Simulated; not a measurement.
# Cs4Cl12Re2, a composed functional: a self-consistent calculation at fixed positions

Program: an electronic-structure code (development build), plane waves with its own PAW datasets. The cell is strained, with displaced atoms. It was generated, and needn't be a real material.

## Input

Lengths are in Å, energies in eV and positions fractional. Keys for the starting density, mixing and convergence are left out.

```yaml
crystal:
  lattice:
    - [-4.951435, 0.01388, 4.939904]
    - [4.95575, 0.002772, 4.944219]
    - [-0.011108, 9.768402, 0.016651]
  atoms:
    - { symbol: Cs, position: [0.045647, 0.514325, 0.257832] }
    - { symbol: Cs, position: [0.511646, 0.994892, 0.751834] }
    - { symbol: Cs, position: [0.013919, 0.54571, 0.779878] }
    - { symbol: Cs, position: [0.534194, 0.993474, 0.248579] }
    - { symbol: Cl, position: [0.313955, 0.752921, 0.524558] }
    - { symbol: Cl, position: [0.757508, 0.215916, 0.985963] }
    - { symbol: Cl, position: [0.99693, 0.985694, 0.226422] }
    - { symbol: Cl, position: [0.540188, 0.504355, 0.733062] }
    - { symbol: Cl, position: [0.209757, 0.757555, 0.998077] }
    - { symbol: Cl, position: [0.713526, 0.282391, 0.50305] }
    - { symbol: Cl, position: [0.982861, 0.996159, 0.765079] }
    - { symbol: Cl, position: [0.483855, 0.461648, 0.269136] }
    - { symbol: Cl, position: [0.276377, 0.238299, 0.012444] }
    - { symbol: Cl, position: [0.717053, 0.735148, 0.482562] }
    - { symbol: Cl, position: [0.263129, 0.265125, 0.51486] }
    - { symbol: Cl, position: [0.768958, 0.752568, 0.981878] }
    - { symbol: Re, position: [0.0062, 0.982508, 0.98766] }
    - { symbol: Re, position: [0.50854, 0.510676, 0.493098] }
kpoints:
  mp_grid: { grid: [3, 3, 2], shift: [0.5, 0.0, 0.5] }
magnetization:
  spin_polarized: false
scf:
  occupations: { method: fermi_dirac, width: 0.0919 }
  lower_state_search: "off"
hamiltonian:
  pseudopotentials: { kind: paw }
  xc: { exchange: r2scan, correlation: pbe }
basis:
  ecutwfc: 500
```

## Result

- Free energy: -57526.5838 eV per cell, -3195.9213 eV per atom (its zero depends on the PAW datasets)
- Energy extrapolated to zero smearing: -57526.2950 eV per cell
- Valence electrons: 150
- k-points at the start of the run: 9
- Spin: not polarised

Electrons near each atom are the smooth valence density's integral over a sphere (radii in Å: Cs 1.40, Cl 1.28, Re 1.40). The spheres may overlap, only waves up to 11 Å⁻¹ are summed, and the values aren't ionic charges.

| Atom | Electrons |
|---|---|
| Cs 1 | 6.72 |
| Cs 2 | 6.73 |
| Cs 3 | 6.75 |
| Cs 4 | 6.72 |
| Cl 5 | 6.44 |
| Cl 6 | 6.31 |
| Cl 7 | 6.34 |
| Cl 8 | 6.33 |
| Cl 9 | 6.50 |
| Cl 10 | 6.46 |
| Cl 11 | 6.43 |
| Cl 12 | 6.40 |
| Cl 13 | 6.24 |
| Cl 14 | 6.48 |
| Cl 15 | 6.29 |
| Cl 16 | 6.37 |
| Re 17 | 13.96 |
| Re 18 | 14.23 |

Long-wave Fourier components of the smooth valence density, as the integral over the cell of the density times exp(-iG·r), in electrons:

| h k l | d, Å | Re | Im |
|---|---|---|---|
| 0 0 1 | 9.768 | 1.45 | 2.37 |
| 0 1 0 | 7.000 | 0.27 | 4.96 |
| 1 0 0 | 6.994 | -4.02 | 1.72 |
| 1 0 1 | 5.698 | 32.2 | 0.34 |
| 0 1 1 | 5.692 | 28.0 | 2.80 |
| 0 1 -1 | 5.688 | 33.3 | -0.54 |
| 1 0 -1 | 5.676 | 37.1 | -2.57 |
| 1 -1 0 | 4.954 | 23.4 | -3.08 |
| 1 1 0 | 4.942 | 21.7 | 7.05 |
| 0 0 2 | 4.884 | 22.1 | 4.84 |
| 1 -1 1 | 4.422 | 0.82 | -5.11 |
| 1 1 1 | 4.416 | 2.94 | 9.78 |
| 1 -1 -1 | 4.414 | -3.69 | -3.16 |
| 1 1 -1 | 4.404 | -4.09 | 6.39 |

This state isn't known to be the ground state.
